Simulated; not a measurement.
# PbF6ZnAgBiLi2, r2SCAN: a self-consistent calculation at fixed positions

Program: an electronic-structure code (development build), plane waves with its own PAW datasets. The cell is a stack of two films. It was generated, and needn't be a real material.

## Input

Lengths are in Å, energies in eV and positions fractional. Keys for the starting density, mixing and convergence are left out.

```yaml
crystal:
  lattice:
    - [4.890769, -0.039441, -0.041682]
    - [2.411226, 4.354461, -0.046211]
    - [-0.07403, -0.052028, 8.690363]
  atoms:
    - { symbol: Pb, position: [0.889219, 0.333519, 0.082697] }
    - { symbol: F, position: [0.568012, 0.358361, 0.223245] }
    - { symbol: F, position: [0.18555, 0.014084, 0.221481] }
    - { symbol: F, position: [0.923038, 0.64595, 0.227104] }
    - { symbol: F, position: [0.910105, 0.978199, 0.499751] }
    - { symbol: F, position: [0.252174, 0.338557, 0.503022] }
    - { symbol: F, position: [0.512403, 0.676531, 0.497433] }
    - { symbol: Zn, position: [0.210043, 0.679814, 0.369632] }
    - { symbol: Ag, position: [0.468701, 0.130467, 0.933507] }
    - { symbol: Bi, position: [0.448479, 0.143796, 0.643042] }
    - { symbol: Li, position: [0.102542, 0.790789, 0.841196] }
    - { symbol: Li, position: [0.770373, 0.483766, 0.721648] }
kpoints:
  mp_grid: { grid: [4, 4, 2], shift: [0.5, 0.0, 0.0] }
magnetization:
  spin_polarized: false
scf:
  occupations: { method: fermi_dirac }
  lower_state_search: "off"
hamiltonian:
  pseudopotentials: { kind: paw }
  xc: r2scan
basis:
  ecutwfc: 500
```

## Result

- Free energy: -40524.5555 eV per cell, -3377.0463 eV per atom (its zero depends on the PAW datasets)
- Energy extrapolated to zero smearing: -40524.4923 eV per cell
- Valence electrons: 108
- k-points at the start of the run: 16
- Spin: not polarised

Electrons near each atom are the smooth valence density's integral over a sphere (radii in Å: Pb 1.40, F 0.96, Zn 1.40, Ag 1.40, Bi 1.40, Li 1.40). The spheres may overlap, only waves up to 11 Å⁻¹ are summed, and the values aren't ionic charges.

| Atom | Electrons |
|---|---|
| Pb 1 | 12.39 |
| F 2 | 6.79 |
| F 3 | 6.80 |
| F 4 | 6.78 |
| F 5 | 6.74 |
| F 6 | 7.23 |
| F 7 | 6.76 |
| Zn 8 | 12.11 |
| Ag 9 | 18.15 |
| Bi 10 | 14.29 |
| Li 11 | 2.48 |
| Li 12 | 2.57 |

Long-wave Fourier components of the smooth valence density, as its integral over the cell times exp(-iG·r), in electrons:

| h k l | d, Å | Re | Im |
|---|---|---|---|
| 0 0 1 | 8.689 | -4.84 | -11.9 |
| 0 1 0 | 4.373 | 5.05 | -16.8 |
| 0 0 2 | 4.345 | 10.2 | -2.25 |
| 1 0 0 | 4.298 | -11.9 | -11.1 |
| 1 1 0 | 4.239 | -6.53 | 11.3 |
| 0 1 -1 | 3.925 | -6.65 | -32.3 |
| 0 1 1 | 3.888 | 15.5 | -4.30 |
| 1 0 -1 | 3.866 | 0.40 | 30.5 |
| 1 1 -1 | 3.841 | -2.60 | 9.75 |
| 1 0 1 | 3.838 | -1.91 | -7.24 |
| 1 1 1 | 3.779 | -17.3 | -25.7 |
| 0 1 -2 | 3.101 | 20.7 | -10.4 |
| 1 0 -2 | 3.070 | -20.1 | 3.12 |
| 1 1 -2 | 3.066 | 9.43 | -2.23 |

This state isn't known to be the ground state.
